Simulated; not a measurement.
# LaTi2, r2SCAN: a self-consistent calculation at fixed positions

Program: an electronic-structure code (development build), plane waves with its own PAW datasets. The cell is a known structure type with other elements put in, at an estimated volume. It was generated, and needn't be a real material.

## Input

Lengths are in Å, energies in eV and positions fractional. Keys for the starting density, mixing and convergence are left out.

```yaml
crystal:
  lattice:
    - [0.0, 3.525133, 0.0]
    - [3.525133, 0.0, 0.0]
    - [1.762567, 1.762567, -5.734902]
  atoms:
    - { symbol: La, position: [0.0, 0.0, 0.0] }
    - { symbol: Ti, position: [0.34, 0.34, 0.32] }
    - { symbol: Ti, position: [0.66, 0.66, 0.68] }
kpoints:
  mp_grid: { grid: [5, 5, 3], shift: [0.0, 0.0, 0.5] }
magnetization:
  spin_polarized: false
scf:
  occupations: { method: gaussian, width: 0.0277 }
  lower_state_search: "off"
hamiltonian:
  pseudopotentials: { kind: paw }
  xc: r2scan
basis:
  ecutwfc: 500
```

## Result

- Free energy: -11271.6517 eV per cell, -3757.2172 eV per atom (its zero depends on the PAW datasets)
- Energy extrapolated to zero smearing: -11271.6507 eV per cell
- Valence electrons: 35
- k-points at the start of the run: 24
- Spin: not polarised

Electrons near each atom are the smooth valence density's integral over a sphere (radii in Å: La 1.40, Ti 1.40). The spheres may overlap, only waves up to 11 Å⁻¹ are summed, and the values aren't ionic charges.

| Atom | Electrons |
|---|---|
| La 1 | 8.49 |
| Ti 2 | 10.61 |
| Ti 3 | 10.61 |

Long-wave Fourier components of the smooth valence density, as its integral over the cell times exp(-iG·r), in electrons:

| h k l | d, Å | Re | Im |
|---|---|---|---|
| 0 0 1 | 5.735 | -0.62 | 0.00 |
| 0 1 0 | 3.370 | -3.64 | 0.00 |
| 0 1 1 | 3.370 | -3.64 | 0.00 |
| 1 0 0 | 3.370 | -3.64 | 0.00 |
| 1 0 1 | 3.370 | -3.64 | 0.00 |
| 0 0 2 | 2.868 | -5.18 | 0.00 |
| 0 1 -1 | 2.592 | 15.5 | 0.00 |
| 1 0 -1 | 2.592 | 15.5 | 0.00 |
| 0 1 2 | 2.592 | 15.5 | 0.00 |
| 1 0 2 | 2.592 | 15.5 | 0.00 |
| 1 1 1 | 2.493 | 14.8 | 0.00 |
| 1 -1 0 | 2.493 | 14.8 | 0.00 |
| 1 1 0 | 2.286 | -2.54 | 0.00 |
| 1 1 2 | 2.286 | -2.54 | 0.00 |

This state isn't known to be the ground state.
